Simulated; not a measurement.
# PtCs2Sb6, r2SCAN: a self-consistent calculation at fixed positions

Program: an electronic-structure code (development build), plane waves with its own PAW datasets. The cell is a known structure type with other elements put in, at an estimated volume. It was generated, and needn't be a real material.

## Input

Lengths are in Å, energies in eV and positions fractional. Keys for the starting density, mixing and convergence are left out.

```yaml
crystal:
  lattice:
    - [0.0, 5.211785, 5.211785]
    - [5.211785, 0.0, 5.211785]
    - [5.211785, 5.211785, 0.0]
  atoms:
    - { symbol: Pt, position: [0.0, 0.0, 0.0] }
    - { symbol: Cs, position: [0.25, 0.25, 0.25] }
    - { symbol: Cs, position: [0.75, 0.75, 0.75] }
    - { symbol: Sb, position: [0.77, 0.23, 0.23] }
    - { symbol: Sb, position: [0.23, 0.77, 0.23] }
    - { symbol: Sb, position: [0.23, 0.77, 0.77] }
    - { symbol: Sb, position: [0.77, 0.23, 0.77] }
    - { symbol: Sb, position: [0.23, 0.23, 0.77] }
    - { symbol: Sb, position: [0.77, 0.77, 0.23] }
kpoints:
  mp_grid: { grid: [3, 3, 3], shift: [0.0, 0.0, 0.0] }
magnetization:
  spin_polarized: false
scf:
  occupations: { method: fermi_dirac }
  lower_state_search: "off"
hamiltonian:
  pseudopotentials: { kind: paw }
  xc: r2scan
basis:
  ecutwfc: 500
```

## Result

- Free energy: -62899.7631 eV per cell, -6988.8626 eV per atom (its zero depends on the PAW datasets)
- Energy extrapolated to zero smearing: -62899.6598 eV per cell
- Valence electrons: 126
- k-points at the start of the run: 4
- Spin: not polarised

Electrons near each atom are the smooth valence density's integral over a sphere (radii in Å: Pt 1.40, Cs 1.40, Sb 1.40). The spheres may overlap, only waves up to 11 Å⁻¹ are summed, and the values aren't ionic charges.

| Atom | Electrons |
|---|---|
| Pt 1 | 18.11 |
| Cs 2 | 6.75 |
| Cs 3 | 6.75 |
| Sb 4 | 13.15 |
| Sb 5 | 13.15 |
| Sb 6 | 13.15 |
| Sb 7 | 13.15 |
| Sb 8 | 13.15 |
| Sb 9 | 13.15 |

Long-wave Fourier components of the smooth valence density, as its integral over the cell times exp(-iG·r), in electrons:

| h k l | d, Å | Re | Im |
|---|---|---|---|
| 0 0 1 | 6.018 | 25.3 | 0.00 |
| 0 1 0 | 6.018 | 25.3 | 0.00 |
| 1 0 0 | 6.018 | 25.3 | 0.00 |
| 1 1 1 | 6.018 | 25.3 | 0.00 |
| 0 1 1 | 5.212 | 28.2 | 0.00 |
| 1 0 1 | 5.212 | 28.2 | 0.00 |
| 1 1 0 | 5.212 | 28.2 | 0.00 |
| 0 1 -1 | 3.685 | 1.79 | 0.00 |
| 1 0 -1 | 3.685 | 1.79 | 0.00 |
| 1 1 2 | 3.685 | 1.79 | 0.00 |
| 1 2 1 | 3.685 | 1.79 | 0.00 |
| 1 -1 0 | 3.685 | 1.79 | 0.00 |
| 2 1 1 | 3.685 | 1.79 | 0.00 |
| 0 1 2 | 3.143 | 9.23 | 0.00 |

This state isn't known to be the ground state.
